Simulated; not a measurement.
# CaPd5, PBE: a self-consistent calculation at fixed positions

Program: an electronic-structure code (development build), plane waves with its own PAW datasets. The cell is strained, with displaced atoms. It was generated, and needn't be a real material.

## Input

Lengths are in Å, energies in eV and positions fractional. Keys for the starting density, mixing and convergence are left out.

```yaml
crystal:
  lattice:
    - [2.647029, 4.513904, -0.089142]
    - [-2.602765, 4.488348, -0.057917]
    - [-0.025626, -0.069679, 4.290943]
  atoms:
    - { symbol: Ca, position: [0.032228, 0.984104, 0.986713] }
    - { symbol: Pd, position: [0.507604, 0.513497, 0.515907] }
    - { symbol: Pd, position: [0.491533, 0.989765, 0.489823] }
    - { symbol: Pd, position: [0.981106, 0.538344, 0.504746] }
    - { symbol: Pd, position: [0.336832, 0.321479, 0.024002] }
    - { symbol: Pd, position: [0.637596, 0.69083, 0.004518] }
kpoints:
  mp_grid: { grid: [4, 4, 4], shift: [0.5, 0.5, 0.5] }
magnetization:
  spin_polarized: false
scf:
  occupations: { method: cold, width: 0.0257 }
  lower_state_search: "off"
hamiltonian:
  pseudopotentials: { kind: paw }
  xc: pbe
basis:
  ecutwfc: 420
```

## Result

- Free energy: -36682.2239 eV per cell, -6113.7040 eV per atom (its zero depends on the PAW datasets)
- Energy extrapolated to zero smearing: -36682.2234 eV per cell
- Valence electrons: 100
- k-points at the start of the run: 32
- Spin: not polarised

Electrons near each atom are the smooth valence density's integral over a sphere (radii in Å: Ca 1.40, Pd 1.40). The spheres may overlap, only waves up to 11 Å⁻¹ are summed, and the values aren't ionic charges.

| Atom | Electrons |
|---|---|
| Ca 1 | 8.50 |
| Pd 2 | 17.57 |
| Pd 3 | 17.65 |
| Pd 4 | 17.49 |
| Pd 5 | 17.43 |
| Pd 6 | 17.58 |

Long-wave Fourier components of the smooth valence density, as its integral over the cell times exp(-iG·r), in electrons:

| h k l | d, Å | Re | Im |
|---|---|---|---|
| 1 0 0 | 4.553 | -24.8 | -1.24 |
| 0 1 0 | 4.516 | -18.6 | 6.89 |
| 1 1 0 | 4.499 | -22.2 | -3.25 |
| 0 0 1 | 4.289 | -7.21 | -1.02 |
| 1 0 -1 | 3.164 | 5.01 | -5.17 |
| 1 1 -1 | 3.156 | 4.29 | -2.93 |
| 0 1 -1 | 3.120 | 9.30 | -2.66 |
| 0 1 1 | 3.100 | 6.27 | -4.47 |
| 1 0 1 | 3.081 | 2.26 | -1.98 |
| 1 1 1 | 3.055 | 6.70 | 3.47 |
| 1 -1 0 | 2.625 | 15.0 | -2.20 |
| 2 1 0 | 2.615 | 14.6 | 4.65 |
| 1 2 0 | 2.594 | 14.6 | -3.20 |
| 2 0 0 | 2.276 | 24.5 | -0.35 |

This state isn't known to be the ground state.
